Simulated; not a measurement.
# S4GeCdCu2, PBE: a self-consistent calculation at fixed positions

Program: an electronic-structure code (development build), plane waves with its own PAW datasets. The cell is a known structure type with other elements put in, then strained and with its atoms displaced. It was generated, and needn't be a real material.

## Input

Lengths are in Å, energies in eV and positions fractional. Keys for the starting density, mixing and convergence are left out.

```yaml
crystal:
  lattice:
    - [-0.028962, 5.434799, -0.044221]
    - [5.518172, -0.028962, 0.019353]
    - [2.726014, 2.745397, -5.250515]
  atoms:
    - { symbol: S, position: [0.428041, 0.390902, 0.706494] }
    - { symbol: S, position: [0.584105, 0.149203, 0.29519] }
    - { symbol: S, position: [0.828852, 0.870186, 0.695365] }
    - { symbol: S, position: [0.124262, 0.619364, 0.244635] }
    - { symbol: Ge, position: [0.549826, 0.502016, 0.971971] }
    - { symbol: Cd, position: [0.036187, 0.034015, 0.955594] }
    - { symbol: Cu, position: [0.723434, 0.19515, 0.532184] }
    - { symbol: Cu, position: [0.298492, 0.756834, 0.481952] }
kpoints:
  mp_grid: { grid: [4, 4, 4], shift: [0.0, 0.0, 0.5] }
magnetization:
  spin_polarized: false
scf:
  occupations: { method: fermi_dirac }
  lower_state_search: "off"
hamiltonian:
  pseudopotentials: { kind: paw }
  xc: pbe
basis:
  ecutwfc: 420
```

## Result

- Free energy: -29409.0337 eV per cell, -3676.1292 eV per atom (its zero depends on the PAW datasets)
- Energy extrapolated to zero smearing: -29409.0325 eV per cell
- Valence electrons: 96
- k-points at the start of the run: 32
- Spin: not polarised

Electrons near each atom are the smooth valence density's integral over a sphere (radii in Å: S 1.32, Ge 1.40, Cd 1.40, Cu 1.40). The spheres may overlap, only waves up to 11 Å⁻¹ are summed, and the values aren't ionic charges.

| Atom | Electrons |
|---|---|
| S 1 | 5.61 |
| S 2 | 5.60 |
| S 3 | 5.93 |
| S 4 | 5.31 |
| Ge 5 | 13.24 |
| Cd 6 | 18.78 |
| Cu 7 | 19.54 |
| Cu 8 | 18.69 |

Long-wave Fourier components of the smooth valence density, as the integral over the cell of the density times exp(-iG·r), in electrons:

| h k l | d, Å | Re | Im |
|---|---|---|---|
| 0 0 1 | 5.237 | -9.50 | 8.01 |
| 0 1 0 | 4.896 | 10.2 | -2.48 |
| 0 1 1 | 4.868 | 2.35 | 0.12 |
| 1 0 1 | 4.856 | 6.55 | -0.69 |
| 1 0 0 | 4.792 | -5.18 | 1.35 |
| 1 -1 0 | 3.892 | -5.40 | 2.34 |
| 1 1 1 | 3.852 | -4.18 | -7.31 |
| 1 -1 1 | 3.149 | 49.5 | 5.63 |
| 1 1 2 | 3.113 | 54.5 | -7.94 |
| 1 -1 -1 | 3.100 | 50.3 | -23.6 |
| 1 1 0 | 3.093 | 48.2 | 3.90 |
| 0 1 -1 | 2.960 | -7.38 | -6.24 |
| 1 0 2 | 2.959 | 6.56 | 2.53 |
| 0 1 2 | 2.941 | 2.51 | 1.94 |

This state isn't known to be the ground state.
